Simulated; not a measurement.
# Fe2O8Gd2, a composed functional: a self-consistent calculation at fixed positions

Program: an electronic-structure code (development build), plane waves with its own PAW datasets. The cell is a known structure type with other elements put in, at an estimated volume. It was generated, and needn't be a real material.

## Input

Lengths are in Å, energies in eV and positions fractional. Keys for the starting density, mixing and convergence are left out.

```yaml
crystal:
  lattice:
    - [5.198135, 0.0, 0.0]
    - [0.0, 5.343714, 0.0]
    - [-0.584315, 0.0, 4.981523]
  atoms:
    - { symbol: Fe, position: [0.25, 0.3086, 0.0] }
    - { symbol: Fe, position: [0.75, 0.6914, 0.0] }
    - { symbol: O, position: [0.4943, 0.4363, 0.2708] }
    - { symbol: O, position: [0.0057, 0.4363, 0.7292] }
    - { symbol: O, position: [0.5057, 0.5637, 0.7292] }
    - { symbol: O, position: [0.9943, 0.5637, 0.2708] }
    - { symbol: O, position: [0.1031, 0.0862, 0.2539] }
    - { symbol: O, position: [0.3969, 0.0862, 0.7461] }
    - { symbol: O, position: [0.8969, 0.9138, 0.7461] }
    - { symbol: O, position: [0.6031, 0.9138, 0.2539] }
    - { symbol: Gd, position: [0.25, 0.7651, 0.5] }
    - { symbol: Gd, position: [0.75, 0.2349, 0.5] }
kpoints:
  mp_grid: { grid: [4, 4, 4], shift: [0.0, 0.5, 0.0] }
magnetization:
  spin_polarized: false
scf:
  occupations: { method: gaussian, width: 0.2476 }
  lower_state_search: "off"
hamiltonian:
  pseudopotentials: { kind: paw }
  xc: { exchange: { rpbe: 0.13, pbe: 0.87 }, correlation: vwn5 }
basis:
  ecutwfc: 420
```

## Result

- Free energy: -32424.6085 eV per cell, -2702.0507 eV per atom (its zero depends on the PAW datasets)
- Energy extrapolated to zero smearing: -32424.0984 eV per cell
- Valence electrons: 116
- k-points at the start of the run: 20
- Spin: not polarised

Electrons near each atom are the smooth valence density's integral over a sphere (radii in Å: Fe 1.40, O 0.95, Gd 1.40). The spheres may overlap, only waves up to 11 Å⁻¹ are summed, and the values aren't ionic charges.

| Atom | Electrons |
|---|---|
| Fe 1 | 16.08 |
| Fe 2 | 16.08 |
| O 3 | 5.73 |
| O 4 | 5.73 |
| O 5 | 5.73 |
| O 6 | 5.73 |
| O 7 | 5.58 |
| O 8 | 5.58 |
| O 9 | 5.58 |
| O 10 | 5.58 |
| Gd 11 | 16.39 |
| Gd 12 | 16.39 |

Long-wave Fourier components of the smooth valence density, as its integral over the cell times exp(-iG·r), in electrons:

| h k l | d, Å | Re | Im |
|---|---|---|---|
| 0 1 0 | 5.344 | -8.55 | 0.00 |
| 0 0 1 | 4.981 | -4.39 | 0.00 |
| 1 1 0 | 3.713 | -5.36 | 0.00 |
| 1 -1 0 | 3.713 | 5.36 | 0.00 |
| 0 1 1 | 3.644 | -9.17 | 0.00 |
| 0 1 -1 | 3.644 | -9.17 | 0.00 |
| 1 1 -1 | 3.104 | -42.3 | 0.00 |
| 1 -1 -1 | 3.104 | 42.3 | 0.00 |
| 1 1 1 | 2.864 | -40.8 | 0.00 |
| 1 -1 1 | 2.864 | 40.8 | 0.00 |
| 0 2 0 | 2.672 | -14.9 | 0.00 |
| 2 0 0 | 2.581 | -18.4 | 0.00 |
| 0 0 2 | 2.491 | 7.13 | 0.00 |
| 2 0 -1 | 2.409 | 8.68 | 0.00 |

This state isn't known to be the ground state.
